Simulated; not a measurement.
# O8As2Pr2, r2SCAN: a self-consistent calculation at fixed positions

Program: an electronic-structure code (development build), plane waves with its own PAW datasets. The cell is a known structure type with other elements put in, at an estimated volume. It was generated, and needn't be a real material.

## Input

Lengths are in Å, energies in eV and positions fractional. Keys for the starting density, mixing and convergence are left out.

```yaml
crystal:
  lattice:
    - [-3.635902, 3.635902, 3.242375]
    - [3.635902, -3.635902, 3.242375]
    - [3.635902, 3.635902, -3.242375]
  atoms:
    - { symbol: O, position: [0.508, 0.327, 0.181] }
    - { symbol: O, position: [0.077, 0.396, 0.319] }
    - { symbol: O, position: [0.146, 0.327, 0.819] }
    - { symbol: O, position: [0.077, 0.758, 0.681] }
    - { symbol: O, position: [0.242, 0.923, 0.319] }
    - { symbol: O, position: [0.673, 0.492, 0.819] }
    - { symbol: O, position: [0.604, 0.923, 0.681] }
    - { symbol: O, position: [0.673, 0.854, 0.181] }
    - { symbol: As, position: [0.5, 0.5, 0.0] }
    - { symbol: As, position: [0.25, 0.75, 0.5] }
    - { symbol: Pr, position: [0.0, 0.0, 0.0] }
    - { symbol: Pr, position: [0.75, 0.25, 0.5] }
kpoints:
  mp_grid: { grid: [4, 4, 4], shift: [0.5, 0.5, 0.5] }
magnetization:
  spin_polarized: false
scf:
  occupations: { method: gaussian, width: 0.0103 }
  lower_state_search: standard
hamiltonian:
  pseudopotentials: { kind: paw }
  xc: r2scan
basis:
  ecutwfc: 500
```

## Result

- Free energy: -28181.1635 eV per cell, -2348.4303 eV per atom (its zero depends on the PAW datasets)
- Energy extrapolated to zero smearing: -28181.1619 eV per cell
- Valence electrons: 104
- k-points at the start of the run: 32 (the crystal's symmetry wasn't imposed)
- Spin: not polarised

Electrons near each atom are the smooth valence density's integral over a sphere (radii in Å: O 0.95, As 1.40, Pr 1.40). The spheres may overlap, only waves up to 11 Å⁻¹ are summed, and the values aren't ionic charges.

| Atom | Electrons |
|---|---|
| O 1 | 5.79 |
| O 2 | 5.79 |
| O 3 | 5.79 |
| O 4 | 5.79 |
| O 5 | 5.79 |
| O 6 | 5.79 |
| O 7 | 5.79 |
| O 8 | 5.79 |
| As 9 | 16.26 |
| As 10 | 16.26 |
| Pr 11 | 10.37 |
| Pr 12 | 10.37 |

Long-wave Fourier components of the smooth valence density, as its integral over the cell times exp(-iG·r), in electrons:

| h k l | d, Å | Re | Im |
|---|---|---|---|
| 0 1 0 | 4.840 | -4.92 | 4.92 |
| 0 1 -1 | 4.840 | -4.92 | -4.92 |
| 1 0 0 | 4.840 | -4.91 | -4.91 |
| 1 0 -1 | 4.840 | -4.91 | 4.91 |
| 1 -1 1 | 3.636 | 42.7 | 0.00 |
| 1 -1 -1 | 3.636 | 42.7 | 0.00 |
| 0 1 1 | 2.907 | -11.6 | -11.6 |
| 0 1 -2 | 2.907 | -11.6 | 11.6 |
| 1 0 1 | 2.907 | -11.6 | 11.6 |
| 1 0 -2 | 2.907 | -11.6 | -11.6 |
| 1 -2 0 | 2.907 | -11.6 | 11.6 |
| 1 -2 1 | 2.907 | -11.6 | -11.6 |
| 2 -1 0 | 2.907 | -11.6 | 11.6 |
| 2 -1 -1 | 2.907 | -11.6 | -11.6 |

This state isn't known to be the ground state.
